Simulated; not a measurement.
# Mg2, r2SCAN: a self-consistent calculation at fixed positions

Program: an electronic-structure code (development build), plane waves with its own PAW datasets. The cell is a crystal's, with a point defect. It was generated, and needn't be a real material.

## Input

Lengths are in Å, energies in eV and positions fractional. Keys for the starting density, mixing and convergence are left out.

```yaml
crystal:
  lattice:
    - [0.025298, 3.311799, 3.351891]
    - [3.356806, 0.025475, 3.351714]
    - [3.367722, 3.322538, 0.014559]
  atoms:
    - { symbol: Mg, position: [0.246566, 0.287614, 0.244403] }
    - { symbol: Mg, position: [0.718166, 0.806309, 0.756691] }
kpoints:
  mp_grid: { grid: [5, 5, 5], shift: [0.0, 0.0, 0.0] }
magnetization:
  spin_polarized: false
scf:
  occupations: { method: fermi_dirac }
  lower_state_search: "off"
hamiltonian:
  pseudopotentials: { kind: paw }
  xc: r2scan
basis:
  ecutwfc: 500
```

## Result

- Free energy: -3851.5452 eV per cell, -1925.7726 eV per atom (its zero depends on the PAW datasets)
- Energy extrapolated to zero smearing: -3851.5239 eV per cell
- Valence electrons: 20
- k-points at the start of the run: 63
- Spin: not polarised

Electrons near each atom are the smooth valence density's integral over a sphere (radii in Å: Mg 1.40). The spheres may overlap, only waves up to 11 Å⁻¹ are summed, and the values aren't ionic charges.

| Atom | Electrons |
|---|---|
| Mg 1 | 8.67 |
| Mg 2 | 8.67 |

Long-wave Fourier components of the smooth valence density, as its integral over the cell times exp(-iG·r), in electrons:

| h k l | d, Å | Re | Im |
|---|---|---|---|
| 1 1 1 | 3.873 | -0.13 | 0.02 |
| 0 0 1 | 3.851 | 0.61 | 0.00 |
| 1 0 0 | 3.834 | -1.39 | -0.15 |
| 0 1 0 | 3.834 | 0.88 | -0.27 |
| 0 1 1 | 3.349 | -13.9 | 4.29 |
| 1 1 0 | 3.345 | -14.4 | 2.68 |
| 1 0 1 | 3.304 | -14.4 | -1.56 |
| 1 2 1 | 2.372 | 11.2 | -5.87 |
| 1 1 2 | 2.365 | 12.4 | -2.40 |
| 1 0 -1 | 2.362 | 12.5 | 1.43 |
| 2 1 1 | 2.356 | 12.6 | -0.97 |
| 0 1 -1 | 2.345 | 12.1 | -3.62 |
| 1 -1 0 | 2.340 | 11.4 | 4.91 |
| 1 2 2 | 2.026 | 1.08 | -0.57 |

This state isn't known to be the ground state.
